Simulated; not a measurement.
# Cl3Ti, r2SCAN +U with spin-orbit coupling: a self-consistent calculation at fixed positions

Program: an electronic-structure code (development build), plane waves with its own PAW datasets. The cell is a known structure type with other elements put in, at an estimated volume. It was generated, and needn't be a real material.

## Input

Lengths are in Å, energies in eV and positions fractional. Keys for the starting density, mixing and convergence are left out.

```yaml
crystal:
  lattice:
    - [3.411954, 0.0, 0.0]
    - [-1.705977, 2.954841, 0.0]
    - [0.0, 0.0, 8.355605]
  atoms:
    - { symbol: Cl, position: [0.0, 0.0, 0.0] }
    - { symbol: Cl, position: [0.33333, 0.66667, 0.33333] }
    - { symbol: Cl, position: [0.66667, 0.33333, 0.66667] }
    - { symbol: Ti, position: [0.0, 0.0, 0.5], spin: 1, spin_axis: [-0.68287, -0.73054, -0.00017] }
kpoints:
  mp_grid: { grid: [6, 6, 2], shift: [0.0, 0.0, 0.5] }
magnetization:
  noncollinear: true
  spin_orbit: true
scf:
  occupations: { method: fermi_dirac, width: 0.0431 }
hamiltonian:
  pseudopotentials: { kind: paw_fr }
  xc: r2scan
  hubbard:
    projectors: all-electron-ortho-atomic
    sites: [{ species: Ti, l: d, u_eff: 5.26 }]
basis:
  ecutwfc: 500
```

## Result

- Free energy: -5755.1530 eV per cell, -1438.7882 eV per atom (its zero depends on the PAW datasets)
- Energy extrapolated to zero smearing: -5755.1466 eV per cell
- Valence electrons: 33
- k-points at the start of the run: 36
- Spin: spinor wavefunctions
- Total spin moment of the cell: about (-0.7, -0.7, 0.0) μB

Electrons near each atom are the smooth valence density's integral over a sphere (radii in Å: Cl 1.28, Ti 1.40). The spheres may overlap, only waves up to 11 Å⁻¹ are summed, and the values aren't ionic charges. The spin moments are the program's own, under a smooth weight round each atom that overlaps its neighbours', so an atom can show some of a neighbour's spin and they needn't add up to the total.

| Atom | Electrons | Spin moment (x, y, z), μB |
|---|---|---|
| Cl 1 | 5.93 | 0.40, 0.42, 0.00 |
| Cl 2 | 6.41 | -0.04, -0.04, 0.00 |
| Cl 3 | 6.41 | -0.04, -0.04, 0.00 |
| Ti 4 | 11.05 | -0.93, -0.99, 0.00 |

Eigenvalues of the Hubbard occupation matrices (spin and orbital together):

- Ti 4 3d: 0.04 0.04 0.04 0.06 0.15 0.15 0.16 0.17 0.80 0.98

Long-wave Fourier components of the smooth valence density, as the integral over the cell of the density times exp(-iG·r), in electrons:

| h k l | d, Å | Re | Im |
|---|---|---|---|
| 0 0 1 | 8.356 | -10.9 | 0.00 |
| 0 0 2 | 4.178 | 8.99 | 0.00 |
| 0 1 0 | 2.955 | 7.11 | 0.00 |
| 1 0 0 | 2.955 | 7.13 | 0.00 |
| 1 -1 0 | 2.955 | 7.11 | 0.00 |
| 0 1 1 | 2.786 | 2.53 | 0.00 |
| 0 1 -1 | 2.786 | -6.84 | 0.00 |
| 1 0 1 | 2.786 | -6.88 | 0.00 |
| 1 0 -1 | 2.786 | 2.52 | 0.00 |
| 1 -1 1 | 2.786 | 2.53 | 0.00 |
| 1 -1 -1 | 2.786 | -6.84 | 0.00 |
| 0 0 3 | 2.785 | 2.28 | 0.00 |
| 0 1 2 | 2.412 | 5.83 | 0.00 |
| 0 1 -2 | 2.412 | 13.1 | 0.00 |

This state isn't known to be the ground state.
